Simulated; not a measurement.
# W2Cu2O8, PBE +U: a self-consistent calculation at fixed positions

Program: an electronic-structure code (development build), plane waves with its own PAW datasets. The cell matches entry 4000808 of the Crystallography Open Database, at 1.027 times its volume per atom.

## Input

Lengths are in Å, energies in eV and positions fractional. Keys for the starting density, mixing and convergence are left out.

```yaml
crystal:
  lattice:
    - [4.73637331, 0.0, 0.0]
    - [0.72413549, 5.83866206, 0.0]
    - [-0.20513187, -0.11641693, 4.91330888]
  atoms:
    - { symbol: W, position: [0.02109, 0.17346, 0.25401], spin: 1.0 }
    - { symbol: W, position: [0.97891, 0.82654, 0.74599], spin: -1.0 }
    - { symbol: Cu, position: [0.4956, 0.6596, 0.2456], spin: 1.0 }
    - { symbol: Cu, position: [0.5044, 0.3404, 0.7544], spin: -1.0 }
    - { symbol: O, position: [0.251, 0.3543, 0.426] }
    - { symbol: O, position: [0.749, 0.6457, 0.574] }
    - { symbol: O, position: [0.217, 0.8825, 0.43] }
    - { symbol: O, position: [0.783, 0.1175, 0.57] }
    - { symbol: O, position: [0.734, 0.3803, 0.096] }
    - { symbol: O, position: [0.266, 0.6197, 0.904] }
    - { symbol: O, position: [0.783, 0.9075, 0.053] }
    - { symbol: O, position: [0.217, 0.0925, 0.947] }
kpoints:
  mp_grid: { grid: [4, 3, 4], shift: [0.0, 0.0, 0.0] }
magnetization:
  spin_polarized: true
scf:
  occupations: { method: tetrahedron }
hamiltonian:
  pseudopotentials: { kind: paw }
  xc: pbe
  hubbard:
    projectors: all-electron-ortho-atomic
    sites:
      - { species: Cu, l: d, u: 3.69, j: 0.66 }
      - { species: W, l: d, u: 1.92, j: 0.61 }
basis:
  ecutwfc: 420
```

## Result

- Free energy: -38554.6019 eV per cell, -3212.8835 eV per atom (its zero depends on the PAW datasets)
- Valence electrons: 114
- k-points at the start of the run: 26
- Spin: collinear
- Total spin moment of the cell: about 0.0 μB

Electrons near each atom are the smooth valence density's integral over a sphere (radii in Å: W 1.40, Cu 1.40, O 0.95). The spheres may overlap, only waves up to 11 Å⁻¹ are summed, and the values aren't ionic charges. The spin moments are the program's own, from other spheres that don't overlap.

| Atom | Electrons | Spin moment, μB |
|---|---|---|
| W 1 | 13.49 | -0.01 |
| W 2 | 13.49 | 0.01 |
| Cu 3 | 18.74 | 0.65 |
| Cu 4 | 18.74 | -0.65 |
| O 5 | 5.76 | -0.04 |
| O 6 | 5.76 | 0.04 |
| O 7 | 5.77 | 0.05 |
| O 8 | 5.77 | -0.05 |
| O 9 | 5.75 | -0.01 |
| O 10 | 5.75 | 0.01 |
| O 11 | 5.76 | 0.00 |
| O 12 | 5.76 | 0.00 |

Long-wave Fourier components of the smooth valence density, as its integral over the cell times exp(-iG·r), in electrons:

| h k l | d, Å | Re | Im |
|---|---|---|---|
| 0 1 0 | 5.837 | -5.60 | 0.00 |
| 0 0 1 | 4.913 | 0.10 | 0.00 |
| 1 0 0 | 4.697 | -9.93 | 0.00 |
| 1 1 0 | 3.899 | 28.0 | 0.00 |
| 0 1 -1 | 3.804 | -8.15 | 0.00 |
| 0 1 1 | 3.716 | 8.18 | 0.00 |
| 1 0 -1 | 3.462 | 0.96 | 0.00 |
| 1 -1 0 | 3.459 | 28.8 | 0.00 |
| 1 0 1 | 3.332 | -4.63 | 0.00 |
| 1 1 -1 | 3.128 | 41.1 | 0.00 |
| 1 1 1 | 2.986 | -34.9 | 0.00 |
| 0 2 0 | 2.918 | -17.3 | 0.00 |
| 1 -1 -1 | 2.848 | -32.8 | 0.00 |
| 1 -1 1 | 2.809 | 31.5 | 0.00 |

This state isn't known to be the ground state.
